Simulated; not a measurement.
# VO, r2SCAN0: a self-consistent calculation at fixed positions

Program: an electronic-structure code (development build), plane waves with its own PAW datasets. The cell is a known structure type with other elements put in, at an estimated volume. It was generated, and needn't be a real material.

## Input

Lengths are in Å, energies in eV and positions fractional. Keys for the starting density, mixing and convergence are left out.

```yaml
crystal:
  lattice:
    - [0.0, 2.21939, 2.21939]
    - [2.21939, 0.0, 2.21939]
    - [2.21939, 2.21939, 0.0]
  atoms:
    - { symbol: V, position: [0.0, 0.0, 0.0], spin: 2.0 }
    - { symbol: O, position: [0.5, 0.5, 0.5] }
kpoints:
  mp_grid: { grid: [7, 7, 7], shift: [0, 0, 0] }
magnetization:
  spin_polarized: true
scf:
  occupations: { method: fermi_dirac }
hamiltonian:
  pseudopotentials: { kind: paw }
  xc: r2scan0
basis:
  ecutwfc: 500
```

## Result

- Free energy: -3485.9057 eV per cell, -1742.9528 eV per atom (its zero depends on the PAW datasets)
- Energy extrapolated to zero smearing: -3485.9057 eV per cell
- Valence electrons: 19
- k-points at the start of the run: 20
- Spin: collinear
- Total spin moment of the cell: about 3.0 μB

Electrons near each atom are the smooth valence density's integral over a sphere (radii in Å: V 1.40, O 0.95). The spheres may overlap, only waves up to 11 Å⁻¹ are summed, and the values aren't ionic charges. The spin moments are the program's own, from other spheres that don't overlap.

| Atom | Electrons | Spin moment, μB |
|---|---|---|
| V 1 | 12.12 | 2.37 |
| O 2 | 5.77 | 0.09 |

Long-wave Fourier components of the smooth valence density, as its integral over the cell times exp(-iG·r), in electrons:

| h k l | d, Å | Re | Im |
|---|---|---|---|
| 0 0 1 | 2.563 | 3.44 | 0.00 |
| 0 1 0 | 2.563 | 3.44 | 0.00 |
| 1 0 0 | 2.563 | 3.44 | 0.00 |
| 1 1 1 | 2.563 | 3.44 | 0.00 |
| 0 1 1 | 2.219 | 10.0 | 0.00 |
| 1 0 1 | 2.219 | 10.0 | 0.00 |
| 1 1 0 | 2.219 | 10.0 | 0.00 |
| 0 1 -1 | 1.569 | 6.13 | 0.00 |
| 1 0 -1 | 1.569 | 6.13 | 0.00 |
| 1 1 2 | 1.569 | 6.13 | 0.00 |
| 1 2 1 | 1.569 | 6.13 | 0.00 |
| 1 -1 0 | 1.569 | 6.13 | 0.00 |
| 2 1 1 | 1.569 | 6.13 | 0.00 |
| 0 1 2 | 1.338 | 1.67 | 0.00 |

This state isn't known to be the ground state. A hybrid can settle in a wrong state on a partly filled d or f shell, so these values are doubtful.
